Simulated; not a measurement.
# Lu2ZrTeO6, r2SCAN: a self-consistent calculation at fixed positions

Program: an electronic-structure code (development build), plane waves with its own PAW datasets. The cell is a known structure type with other elements put in, at an estimated volume. It was generated, and needn't be a real material.

## Input

Lengths are in Å, energies in eV and positions fractional. Keys for the starting density, mixing and convergence are left out.

```yaml
crystal:
  lattice:
    - [2.762958, 4.785581, 0.0]
    - [-2.762958, 4.785581, 0.0]
    - [-2.762958, 1.59519, 4.931718]
  atoms:
    - { symbol: Lu, position: [0.286, 0.428, 0.858] }
    - { symbol: Lu, position: [0.765, 0.47, 0.295] }
    - { symbol: Zr, position: [0.0002, 0.9996, 0.0006] }
    - { symbol: Te, position: [0.4942, 0.0116, 0.4826] }
    - { symbol: O, position: [0.127, 0.162, 0.213] }
    - { symbol: O, position: [0.711, 0.914, 0.213] }
    - { symbol: O, position: [0.375, 0.498, 0.213] }
    - { symbol: O, position: [0.223, 0.16, 0.731] }
    - { symbol: O, position: [0.617, 0.492, 0.731] }
    - { symbol: O, position: [0.891, 0.886, 0.731] }
kpoints:
  mp_grid: { grid: [4, 5, 4], shift: [0.5, 0.0, 0.5] }
magnetization:
  spin_polarized: false
scf:
  occupations: { method: fermi_dirac }
  lower_state_search: "off"
hamiltonian:
  pseudopotentials: { kind: paw }
  xc: r2scan
basis:
  ecutwfc: 500
```

## Result

- Free energy: -44096.9710 eV per cell, -4409.6971 eV per atom (its zero depends on the PAW datasets)
- Energy extrapolated to zero smearing: -44096.8765 eV per cell
- Valence electrons: 114
- k-points at the start of the run: 40
- Spin: not polarised

Electrons near each atom are the smooth valence density's integral over a sphere (radii in Å: Lu 1.40, Zr 1.40, Te 1.40, O 0.95). The spheres may overlap, only waves up to 11 Å⁻¹ are summed, and the values aren't ionic charges.

| Atom | Electrons |
|---|---|
| Lu 1 | 23.29 |
| Lu 2 | 23.11 |
| Zr 3 | 10.46 |
| Te 4 | 14.32 |
| O 5 | 5.83 |
| O 6 | 5.83 |
| O 7 | 5.83 |
| O 8 | 5.76 |
| O 9 | 5.76 |
| O 10 | 5.76 |

Long-wave Fourier components of the smooth valence density, as its integral over the cell times exp(-iG·r), in electrons:

| h k l | d, Å | Re | Im |
|---|---|---|---|
| 0 0 1 | 4.932 | 5.60 | -4.75 |
| 0 1 1 | 4.553 | -6.64 | -0.77 |
| 1 0 0 | 4.553 | -6.64 | -0.77 |
| 1 1 0 | 4.553 | -6.64 | 0.77 |
| 0 1 0 | 4.018 | -14.6 | -16.2 |
| 1 0 -1 | 4.018 | -14.6 | -16.2 |
| 1 1 1 | 4.018 | -14.6 | 16.2 |
| 0 1 2 | 2.926 | 37.4 | -17.1 |
| 1 0 1 | 2.926 | 37.4 | -17.1 |
| 1 1 -1 | 2.926 | 37.4 | 17.1 |
| 1 -1 -1 | 2.763 | 34.7 | -0.49 |
| 2 1 0 | 2.763 | 34.7 | 0.49 |
| 1 2 1 | 2.763 | 34.7 | -0.49 |
| 1 0 -2 | 2.517 | -9.35 | -5.65 |

This state isn't known to be the ground state.
